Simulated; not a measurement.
# Fe3Ga, r2SCAN0: a self-consistent calculation at fixed positions

Program: an electronic-structure code (development build), plane waves with its own PAW datasets. The cell matches entry 1525230 of the Crystallography Open Database, at 1.013 times its volume per atom.

## Input

Lengths are in Å, energies in eV and positions fractional. Keys for the starting density, mixing and convergence are left out.

```yaml
crystal:
  lattice:
    - [3.716683, 0.0, 0.0]
    - [0.0, 3.716683, 0.0]
    - [0.0, 0.0, 3.716683]
  atoms:
    - { symbol: Fe, position: [0.0, 0.5, 0.5], spin: 4.0 }
    - { symbol: Fe, position: [0.5, 0.0, 0.5], spin: 4.0 }
    - { symbol: Fe, position: [0.5, 0.5, 0.0], spin: 4.0 }
    - { symbol: Ga, position: [0.0, 0.0, 0.0] }
kpoints:
  mp_grid: { grid: [5, 5, 5], shift: [0, 0, 0] }
magnetization:
  spin_polarized: true
scf:
  occupations: { method: gaussian, width: 0.0187 }
hamiltonian:
  pseudopotentials: { kind: paw }
  xc: r2scan0
basis:
  ecutwfc: 500
```

## Result

- Free energy: -17240.5166 eV per cell, -4310.1291 eV per atom (its zero depends on the PAW datasets)
- Energy extrapolated to zero smearing: -17240.5165 eV per cell
- Valence electrons: 61
- k-points at the start of the run: 10
- Spin: collinear
- Total spin moment of the cell: about 8.3 μB

Electrons near each atom are the smooth valence density's integral over a sphere (radii in Å: Fe 1.40, Ga 1.40). The spheres may overlap, only waves up to 11 Å⁻¹ are summed, and the values aren't ionic charges. The spin moments are the program's own, from other spheres that don't overlap.

| Atom | Electrons | Spin moment, μB |
|---|---|---|
| Fe 1 | 15.67 | 3.08 |
| Fe 2 | 15.67 | 3.08 |
| Fe 3 | 15.67 | 3.07 |
| Ga 4 | 12.47 | -0.24 |

Long-wave Fourier components of the smooth valence density, as its integral over the cell times exp(-iG·r), in electrons:

| h k l | d, Å | Re | Im |
|---|---|---|---|
| 0 0 1 | 3.717 | -2.63 | 0.00 |
| 0 1 0 | 3.717 | -2.63 | 0.00 |
| 1 0 0 | 3.717 | -2.63 | 0.00 |
| 0 1 1 | 2.628 | -2.04 | 0.00 |
| 0 1 -1 | 2.628 | -2.00 | 0.00 |
| 1 0 1 | 2.628 | -2.04 | 0.00 |
| 1 0 -1 | 2.628 | -2.00 | 0.00 |
| 1 1 0 | 2.628 | -2.04 | 0.00 |
| 1 -1 0 | 2.628 | -2.00 | 0.00 |
| 1 1 1 | 2.146 | 34.1 | 0.00 |
| 1 1 -1 | 2.146 | 34.1 | 0.00 |
| 1 -1 1 | 2.146 | 34.1 | 0.00 |
| 1 -1 -1 | 2.146 | 34.1 | 0.00 |
| 0 0 2 | 1.858 | 29.8 | 0.00 |

This state isn't known to be the ground state.
